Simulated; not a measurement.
# YbN, a composed functional: a self-consistent calculation at fixed positions

Program: an electronic-structure code (development build), plane waves with its own PAW datasets. The cell is a known structure type with other elements put in, at an estimated volume. It was generated, and needn't be a real material.

## Input

Lengths are in Å, energies in eV and positions fractional. Keys for the starting density, mixing and convergence are left out.

```yaml
crystal:
  lattice:
    - [0.0, 2.365924, 2.365924]
    - [2.365924, 0.0, 2.365924]
    - [2.365924, 2.365924, 0.0]
  atoms:
    - { symbol: Yb, position: [0.0, 0.0, 0.0] }
    - { symbol: "N", position: [0.5, 0.5, 0.5] }
kpoints:
  mp_grid: { grid: [7, 7, 7], shift: [0.0, 0.0, 0.0] }
magnetization:
  spin_polarized: false
scf:
  occupations: { method: cold, width: 0.1821 }
  lower_state_search: "off"
hamiltonian:
  pseudopotentials: { kind: paw }
  xc: { exchange: slater, correlation: none }
basis:
  ecutwfc: 420
```

## Result

- Free energy: -13729.2309 eV per cell, -6864.6155 eV per atom (its zero depends on the PAW datasets)
- Energy extrapolated to zero smearing: -13729.2954 eV per cell
- Valence electrons: 29
- k-points at the start of the run: 20
- Spin: not polarised

Electrons near each atom are the smooth valence density's integral over a sphere (radii in Å: Yb 1.40, N 1.02). The spheres may overlap, only waves up to 11 Å⁻¹ are summed, and the values aren't ionic charges.

| Atom | Electrons |
|---|---|
| Yb 1 | 22.34 |
| N 2 | 4.79 |

Long-wave Fourier components of the smooth valence density, as its integral over the cell times exp(-iG·r), in electrons:

| h k l | d, Å | Re | Im |
|---|---|---|---|
| 0 0 1 | 2.732 | 12.3 | 0.00 |
| 0 1 0 | 2.732 | 12.3 | 0.00 |
| 1 0 0 | 2.732 | 12.3 | 0.00 |
| 1 1 1 | 2.732 | 12.3 | 0.00 |
| 0 1 1 | 2.366 | 16.5 | 0.00 |
| 1 0 1 | 2.366 | 16.5 | 0.00 |
| 1 1 0 | 2.366 | 16.5 | 0.00 |
| 1 2 1 | 1.673 | 10.7 | 0.00 |
| 2 1 1 | 1.673 | 10.7 | 0.00 |
| 0 1 -1 | 1.673 | 10.7 | 0.00 |
| 1 0 -1 | 1.673 | 10.7 | 0.00 |
| 1 1 2 | 1.673 | 10.7 | 0.00 |
| 1 -1 0 | 1.673 | 10.7 | 0.00 |
| 1 1 -1 | 1.427 | 6.35 | 0.00 |

This state isn't known to be the ground state.
